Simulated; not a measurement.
# NbNaO3, PBE0: a self-consistent calculation at fixed positions

Program: an electronic-structure code (development build), plane waves with its own PAW datasets. The cell is strained, with displaced atoms. It was generated, and needn't be a real material.

## Input

Lengths are in Å, energies in eV and positions fractional. Keys for the starting density, mixing and convergence are left out.

```yaml
crystal:
  lattice:
    - [3.864099, 0.049946, 0.007435]
    - [0.049946, 3.995377, -0.023159]
    - [0.007435, -0.023159, 4.042137]
  atoms:
    - { symbol: Nb, position: [0.44679, 0.530878, 0.487826], spin: 1.0 }
    - { symbol: Na, position: [0.040456, 0.016016, 0.011473] }
    - { symbol: O, position: [0.524205, 0.530391, 0.007788] }
    - { symbol: O, position: [0.96019, 0.560276, 0.464258] }
    - { symbol: O, position: [0.48529, 0.048629, 0.49443] }
kpoints:
  mp_grid: { grid: [3, 3, 3], shift: [0, 0, 0] }
magnetization:
  spin_polarized: true
scf:
  occupations: { method: gaussian, width: 0.0623 }
hamiltonian:
  pseudopotentials: { kind: paw }
  xc: pbe0
basis:
  ecutwfc: 420
```

## Result

The hybrid ran on the mesh above. Its free energy and density were then corrected to a 5×5×5 mesh, by adding the change that a PBE run showed between the two meshes.

- Free energy: -7747.2440 eV per cell, -1549.4488 eV per atom (its zero depends on the PAW datasets)
- Valence electrons: 40
- k-points at the start of the run: 14
- Spin: collinear, with every site's spin moment under 0.01 μB

Electrons near each atom are the smooth valence density's integral over a sphere (radii in Å: Nb 1.40, Na 1.40, O 0.95). The spheres may overlap, only waves up to 11 Å⁻¹ are summed, and the values aren't ionic charges.

| Atom | Electrons |
|---|---|
| Nb 1 | 11.97 |
| Na 2 | 8.22 |
| O 3 | 5.75 |
| O 4 | 5.84 |
| O 5 | 5.79 |

Long-wave Fourier components of the smooth valence density, as the integral over the cell of the density times exp(-iG·r), in electrons:

| h k l | d, Å | Re | Im |
|---|---|---|---|
| 0 0 1 | 4.042 | -6.19 | -2.82 |
| 0 1 0 | 3.994 | -5.92 | 2.21 |
| 1 0 0 | 3.863 | -5.95 | -2.95 |
| 0 1 -1 | 2.858 | 7.58 | -2.22 |
| 0 1 1 | 2.825 | 8.33 | -0.26 |
| 1 1 0 | 2.813 | 7.60 | -1.33 |
| 1 0 1 | 2.798 | 7.81 | -0.18 |
| 1 0 -1 | 2.787 | 7.84 | 0.97 |
| 1 -1 0 | 2.742 | 8.29 | -2.01 |
| 1 1 -1 | 2.314 | 11.4 | -5.16 |
| 1 1 1 | 2.303 | 11.3 | -5.16 |
| 1 -1 1 | 2.281 | 11.1 | 0.23 |
| 1 -1 -1 | 2.258 | 11.8 | 0.52 |
| 0 0 2 | 2.021 | 18.1 | 1.05 |

This state isn't known to be the ground state.
